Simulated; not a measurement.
# Au2FeC6N6, PBE: a self-consistent calculation at fixed positions

Program: an electronic-structure code (development build), plane waves with its own PAW datasets. The cell is a known structure type with other elements put in, then strained and with its atoms displaced. It was generated, and needn't be a real material.

## Input

Lengths are in Å, energies in eV and positions fractional. Keys for the starting density, mixing and convergence are left out.

```yaml
crystal:
  lattice:
    - [0.05459, 5.261029, 5.208367]
    - [5.212657, 0.117843, 5.145115]
    - [5.243001, 5.228121, 0.087498]
  atoms:
    - { symbol: Au, position: [0.495377, 0.499797, 0.500917] }
    - { symbol: Au, position: [0.250039, 0.25217, 0.250178] }
    - { symbol: Fe, position: [0.988069, 0.002692, 0.006738] }
    - { symbol: C, position: [0.814645, 0.18721, 0.185498] }
    - { symbol: C, position: [0.810675, 0.190387, 0.813422] }
    - { symbol: C, position: [0.1882, 0.806881, 0.813879] }
    - { symbol: C, position: [0.189928, 0.80999, 0.189569] }
    - { symbol: C, position: [0.810998, 0.810165, 0.187778] }
    - { symbol: C, position: [0.1844, 0.192722, 0.808884] }
    - { symbol: "N", position: [0.689722, 0.311923, 0.308507] }
    - { symbol: "N", position: [0.687687, 0.308364, 0.693405] }
    - { symbol: "N", position: [0.311143, 0.687294, 0.690924] }
    - { symbol: "N", position: [0.306842, 0.69496, 0.312484] }
    - { symbol: "N", position: [0.687489, 0.697455, 0.299058] }
    - { symbol: "N", position: [0.311101, 0.307478, 0.692306] }
kpoints:
  mp_grid: { grid: [3, 3, 3], shift: [0.0, 0.0, 0.0] }
magnetization:
  spin_polarized: false
scf:
  occupations: { method: fermi_dirac }
  lower_state_search: "off"
hamiltonian:
  pseudopotentials: { kind: paw }
  xc: pbe
basis:
  ecutwfc: 420
```

## Result

- Free energy: -34573.5568 eV per cell, -2304.9038 eV per atom (its zero depends on the PAW datasets)
- Energy extrapolated to zero smearing: -34573.4117 eV per cell
- Valence electrons: 108
- k-points at the start of the run: 14
- Spin: not polarised

Electrons near each atom are the smooth valence density's integral over a sphere (radii in Å: Au 1.40, Fe 1.40, C 1.06, N 1.02). The spheres may overlap, only waves up to 11 Å⁻¹ are summed, and the values aren't ionic charges.

| Atom | Electrons |
|---|---|
| Au 1 | 18.73 |
| Au 2 | 17.54 |
| Fe 3 | 17.02 |
| C 4 | 4.13 |
| C 5 | 4.20 |
| C 6 | 4.15 |
| C 7 | 4.22 |
| C 8 | 4.39 |
| C 9 | 4.24 |
| N 10 | 5.16 |
| N 11 | 5.20 |
| N 12 | 5.22 |
| N 13 | 5.26 |
| N 14 | 5.29 |
| N 15 | 5.28 |

Long-wave Fourier components of the smooth valence density, as its integral over the cell times exp(-iG·r), in electrons:

| h k l | d, Å | Re | Im |
|---|---|---|---|
| 1 1 1 | 6.073 | -4.13 | 16.6 |
| 1 0 0 | 5.989 | -4.10 | -16.0 |
| 0 0 1 | 5.937 | -3.53 | -17.2 |
| 0 1 0 | 5.891 | -4.16 | -16.8 |
| 0 1 1 | 5.200 | 33.1 | -1.00 |
| 1 0 1 | 5.184 | 33.0 | 1.29 |
| 1 1 0 | 5.131 | 32.8 | 1.66 |
| 1 1 2 | 3.701 | 34.0 | 0.34 |
| 2 1 1 | 3.701 | 34.1 | 1.46 |
| 1 2 1 | 3.660 | 33.6 | -0.47 |
| 1 0 -1 | 3.644 | 33.5 | 2.46 |
| 1 -1 0 | 3.642 | 33.5 | 1.96 |
| 0 1 -1 | 3.595 | 32.7 | 0.58 |
| 2 1 2 | 3.165 | -0.16 | -12.3 |

This state isn't known to be the ground state.
